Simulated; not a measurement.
# Co5Eu, a composed functional: a self-consistent calculation at fixed positions

Program: an electronic-structure code (development build), plane waves with its own PAW datasets. The cell is a known structure type with other elements put in, at an estimated volume. It was generated, and needn't be a real material.

## Input

Lengths are in Å, energies in eV and positions fractional. Keys for the starting density, mixing and convergence are left out.

```yaml
crystal:
  lattice:
    - [2.477654, 4.291418, 0.0]
    - [-2.477654, 4.291418, 0.0]
    - [0.0, 0.0, 3.959211]
  atoms:
    - { symbol: Co, position: [0.3333, 0.3334, 0.0] }
    - { symbol: Co, position: [0.6666, 0.6667, 0.0] }
    - { symbol: Eu, position: [0.0, 0.0, 0.0] }
    - { symbol: Co, position: [0.5, 0.5, 0.5] }
    - { symbol: Co, position: [0.5, 0.0, 0.5] }
    - { symbol: Co, position: [0.0, 0.5, 0.5] }
kpoints:
  mp_grid: { grid: [3, 3, 3], shift: [0, 0, 0] }
magnetization:
  spin_polarized: false
scf:
  occupations: { method: fermi_dirac }
hamiltonian:
  pseudopotentials: { kind: paw }
  xc:
    exchange: pbe
    correlation: pbe
    exx: [{ coeff: 0.284, omega: 0.948 }, { coeff: 0.035 }]
basis:
  ecutwfc: 420
```

## Result

The hybrid ran on the mesh above. Its free energy and density were then corrected to a 4×4×5 mesh, by adding the change that a PBE run showed between the two meshes.

- Free energy: -34378.1809 eV per cell, -5729.6968 eV per atom (its zero depends on the PAW datasets)
- Valence electrons: 102
- Spin: not polarised

Electrons near each atom are the smooth valence density's integral over a sphere (radii in Å: Co 1.39, Eu 1.40). The spheres may overlap, only waves up to 11 Å⁻¹ are summed, and the values aren't ionic charges.

| Atom | Electrons |
|---|---|
| Co 1 | 16.93 |
| Co 2 | 16.93 |
| Eu 3 | 14.70 |
| Co 4 | 16.91 |
| Co 5 | 16.91 |
| Co 6 | 16.91 |

Long-wave Fourier components of the smooth valence density, as its integral over the cell times exp(-iG·r), in electrons:

| h k l | d, Å | Re | Im |
|---|---|---|---|
| 0 1 0 | 4.291 | -16.8 | 0.00 |
| 1 0 0 | 4.291 | -16.8 | 0.00 |
| 1 1 0 | 4.291 | -16.8 | 0.00 |
| 0 0 1 | 3.959 | -2.35 | 0.00 |
| 0 1 1 | 2.910 | 9.22 | 0.00 |
| 0 1 -1 | 2.910 | 9.22 | 0.00 |
| 1 0 1 | 2.910 | 9.22 | 0.00 |
| 1 0 -1 | 2.910 | 9.22 | 0.00 |
| 1 1 1 | 2.910 | 9.22 | 0.00 |
| 1 1 -1 | 2.910 | 9.23 | 0.00 |
| 1 -1 0 | 2.478 | 18.9 | 0.01 |
| 1 2 0 | 2.478 | 18.9 | -0.01 |
| 2 1 0 | 2.478 | 18.9 | 0.01 |
| 0 2 0 | 2.146 | 26.7 | 0.01 |

This state isn't known to be the ground state.
